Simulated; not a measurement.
# Nb3CsO10Sr2, PBE: a self-consistent calculation at fixed positions

Program: an electronic-structure code (development build), plane waves with its own PAW datasets. The cell matches entry 1526805 of the Crystallography Open Database, at 1.000 times its volume per atom.

## Input

Lengths are in Å, energies in eV and positions fractional. Keys for the starting density, mixing and convergence are left out.

```yaml
crystal:
  lattice:
    - [3.9077, 0.0, 0.0]
    - [0.0, 3.9077, 0.0]
    - [0.0, 0.0, 15.414]
  atoms:
    - { symbol: Nb, position: [0.0, 0.0, 0.2839] }
    - { symbol: Nb, position: [0.0, 0.0, 0.7161] }
    - { symbol: Cs, position: [0.5, 0.5, 0.5] }
    - { symbol: Nb, position: [0.0, 0.0, 0.0] }
    - { symbol: O, position: [0.0, 0.0, 0.128] }
    - { symbol: O, position: [0.0, 0.0, 0.872] }
    - { symbol: O, position: [0.0, 0.5, 0.0] }
    - { symbol: O, position: [0.5, 0.0, 0.0] }
    - { symbol: Sr, position: [0.5, 0.5, 0.1445] }
    - { symbol: Sr, position: [0.5, 0.5, 0.8555] }
    - { symbol: O, position: [0.0, 0.0, 0.39] }
    - { symbol: O, position: [0.0, 0.0, 0.61] }
    - { symbol: O, position: [0.0, 0.5, 0.258] }
    - { symbol: O, position: [0.5, 0.0, 0.258] }
    - { symbol: O, position: [0.0, 0.5, 0.742] }
    - { symbol: O, position: [0.5, 0.0, 0.742] }
kpoints:
  mp_grid: { grid: [5, 5, 2], shift: [0.5, 0.5, 0.5] }
magnetization:
  spin_polarized: false
scf:
  occupations: { method: fermi_dirac, width: 0.0139 }
  lower_state_search: "off"
hamiltonian:
  pseudopotentials: { kind: paw }
  xc: pbe
basis:
  ecutwfc: 420
```

## Result

- Free energy: -32109.5226 eV per cell, -2006.8452 eV per atom (its zero depends on the PAW datasets)
- Energy extrapolated to zero smearing: -32109.5226 eV per cell
- Valence electrons: 128
- k-points at the start of the run: 6
- Spin: not polarised

Electrons near each atom are the smooth valence density's integral over a sphere (radii in Å: Nb 1.40, Cs 1.40, O 0.95, Sr 1.40). The spheres may overlap, only waves up to 11 Å⁻¹ are summed, and the values aren't ionic charges.

| Atom | Electrons |
|---|---|
| Nb 1 | 12.76 |
| Nb 2 | 12.76 |
| Cs 3 | 6.69 |
| Nb 4 | 12.31 |
| O 5 | 5.72 |
| O 6 | 5.72 |
| O 7 | 5.81 |
| O 8 | 5.81 |
| Sr 9 | 8.05 |
| Sr 10 | 8.05 |
| O 11 | 5.91 |
| O 12 | 5.91 |
| O 13 | 5.79 |
| O 14 | 5.79 |
| O 15 | 5.79 |
| O 16 | 5.79 |

Long-wave Fourier components of the smooth valence density, as its integral over the cell times exp(-iG·r), in electrons:

| h k l | d, Å | Re | Im |
|---|---|---|---|
| 0 0 1 | 15.414 | 20.4 | 0.00 |
| 0 0 2 | 7.707 | -16.0 | 0.00 |
| 0 0 3 | 5.138 | 13.8 | 0.00 |
| 0 1 0 | 3.908 | 29.2 | 0.00 |
| 1 0 0 | 3.908 | 29.2 | 0.00 |
| 0 0 4 | 3.853 | 23.6 | 0.00 |
| 0 1 1 | 3.788 | 1.09 | 0.00 |
| 0 1 -1 | 3.788 | 1.09 | 0.00 |
| 1 0 1 | 3.788 | 1.09 | 0.00 |
| 1 0 -1 | 3.788 | 1.09 | 0.00 |
| 0 1 2 | 3.485 | -6.00 | 0.00 |
| 0 1 -2 | 3.485 | -6.00 | 0.00 |
| 1 0 2 | 3.485 | -6.00 | 0.00 |
| 1 0 -2 | 3.485 | -6.00 | 0.00 |

This state isn't known to be the ground state.
